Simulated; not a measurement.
# Ba2F2Zn2P2, RPBE: a self-consistent calculation at fixed positions

Program: an electronic-structure code (development build), plane waves with its own PAW datasets. The cell is a known structure type with other elements put in, at an estimated volume, with no exact symmetry. It was generated, and needn't be a real material.

## Input

Lengths are in Å, energies in eV and positions fractional. Keys for the starting density, mixing and convergence are left out.

```yaml
crystal:
  lattice:
    - [4.14261247, -0.04317355, 0.0436965]
    - [-0.04317355, 4.15870438, -0.03031798]
    - [0.09627516, -0.06679882, 9.24905995]
  atoms:
    - { symbol: Ba, position: [0.690754, 0.767894, 0.358871] }
    - { symbol: Ba, position: [0.225451, 0.27473, 0.62689] }
    - { symbol: F, position: [0.202359, 0.716458, 0.500724] }
    - { symbol: F, position: [0.728764, 0.287715, 0.507958] }
    - { symbol: Zn, position: [0.22117, 0.7521, 0.996611] }
    - { symbol: Zn, position: [0.725864, 0.249859, 0.983132] }
    - { symbol: P, position: [0.177668, 0.220984, 0.140837] }
    - { symbol: P, position: [0.742102, 0.768954, 0.82897] }
kpoints:
  mp_grid: { grid: [4, 4, 2], shift: [0.0, 0.0, 0.0] }
magnetization:
  spin_polarized: false
scf:
  occupations: { method: fermi_dirac }
  lower_state_search: "off"
hamiltonian:
  pseudopotentials: { kind: paw }
  xc: rpbe
basis:
  ecutwfc: 420
```

## Result

- Free energy: -21713.2756 eV per cell, -2714.1594 eV per atom (its zero depends on the PAW datasets)
- Energy extrapolated to zero smearing: -21713.2751 eV per cell
- Valence electrons: 68
- k-points at the start of the run: 20
- Spin: not polarised

Electrons near each atom are the smooth valence density's integral over a sphere (radii in Å: Ba 1.40, F 0.96, Zn 1.40, P 1.39). The spheres may overlap, only waves up to 11 Å⁻¹ are summed, and the values aren't ionic charges.

| Atom | Electrons |
|---|---|
| Ba 1 | 7.44 |
| Ba 2 | 7.56 |
| F 3 | 6.82 |
| F 4 | 6.81 |
| Zn 5 | 11.27 |
| Zn 6 | 11.27 |
| P 7 | 4.57 |
| P 8 | 4.53 |

Long-wave Fourier components of the smooth valence density, as its integral over the cell times exp(-iG·r), in electrons:

| h k l | d, Å | Re | Im |
|---|---|---|---|
| 0 0 1 | 9.247 | 2.70 | 1.84 |
| 0 0 2 | 4.623 | 28.6 | 1.17 |
| 0 1 0 | 4.158 | -1.93 | 0.04 |
| 1 0 0 | 4.141 | 1.38 | 0.24 |
| 0 1 -1 | 3.812 | -0.26 | 1.09 |
| 1 0 1 | 3.809 | 2.20 | 0.76 |
| 0 1 1 | 3.772 | 7.23 | -1.21 |
| 1 0 -1 | 3.751 | -0.97 | -0.64 |
| 1 0 2 | 3.117 | -10.1 | -4.24 |
| 0 1 -2 | 3.114 | 7.24 | -2.04 |
| 0 0 3 | 3.082 | 7.80 | 3.89 |
| 0 1 2 | 3.070 | -12.2 | -0.10 |
| 1 0 -2 | 3.053 | 12.3 | 1.63 |
| 1 -1 0 | 2.965 | -17.3 | -1.96 |

This state isn't known to be the ground state.
